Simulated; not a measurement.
# Te2Sn2La2, r2SCAN: a self-consistent calculation at fixed positions

Program: an electronic-structure code (development build), plane waves with its own PAW datasets. The cell is a known structure type with other elements put in, then strained and with its atoms displaced. It was generated, and needn't be a real material.

## Input

Lengths are in Å, energies in eV and positions fractional. Keys for the starting density, mixing and convergence are left out.

```yaml
crystal:
  lattice:
    - [4.371777, -0.061515, 0.029227]
    - [-0.061515, 4.309876, -0.003349]
    - [0.062653, -0.007179, 9.618948]
  atoms:
    - { symbol: Te, position: [0.956396, 0.477578, 0.643057] }
    - { symbol: Te, position: [0.513476, 0.992604, 0.371726] }
    - { symbol: Sn, position: [0.020099, 0.972245, 0.982802] }
    - { symbol: Sn, position: [0.518843, 0.509861, 0.010988] }
    - { symbol: La, position: [0.103806, 0.488346, 0.281285] }
    - { symbol: La, position: [0.447322, 0.955737, 0.727446] }
kpoints:
  mp_grid: { grid: [4, 4, 2], shift: [0.0, 0.0, 0.0] }
magnetization:
  spin_polarized: false
scf:
  occupations: { method: fermi_dirac, width: 0.0392 }
  lower_state_search: "off"
hamiltonian:
  pseudopotentials: { kind: paw }
  xc: r2scan
basis:
  ecutwfc: 500
```

## Result

- Free energy: -38602.7921 eV per cell, -6433.7987 eV per atom (its zero depends on the PAW datasets)
- Energy extrapolated to zero smearing: -38602.7803 eV per cell
- Valence electrons: 82
- k-points at the start of the run: 20
- Spin: not polarised

Electrons near each atom are the smooth valence density's integral over a sphere (radii in Å: Te 1.40, Sn 1.40, La 1.40). The spheres may overlap, only waves up to 11 Å⁻¹ are summed, and the values aren't ionic charges.

| Atom | Electrons |
|---|---|
| Te 1 | 14.26 |
| Te 2 | 14.30 |
| Sn 3 | 12.28 |
| Sn 4 | 12.28 |
| La 5 | 8.23 |
| La 6 | 8.23 |

Long-wave Fourier components of the smooth valence density, as its integral over the cell times exp(-iG·r), in electrons:

| h k l | d, Å | Re | Im |
|---|---|---|---|
| 0 0 1 | 9.618 | 3.05 | 1.54 |
| 0 0 2 | 4.809 | 4.96 | 1.88 |
| 1 0 0 | 4.370 | -1.44 | -1.83 |
| 0 1 0 | 4.309 | -0.25 | 2.63 |
| 1 0 1 | 3.999 | -2.30 | 7.12 |
| 1 0 -1 | 3.959 | 4.00 | -10.7 |
| 0 1 -1 | 3.934 | -0.20 | 7.15 |
| 0 1 1 | 3.930 | -1.19 | -1.49 |
| 1 0 2 | 3.256 | 1.79 | -10.6 |
| 1 0 -2 | 3.213 | -3.94 | 17.0 |
| 0 1 -2 | 3.211 | 3.20 | -18.4 |
| 0 1 2 | 3.207 | -0.08 | 21.2 |
| 0 0 3 | 3.206 | 37.1 | -1.71 |
| 1 -1 0 | 3.113 | -10.1 | -0.43 |

This state isn't known to be the ground state.
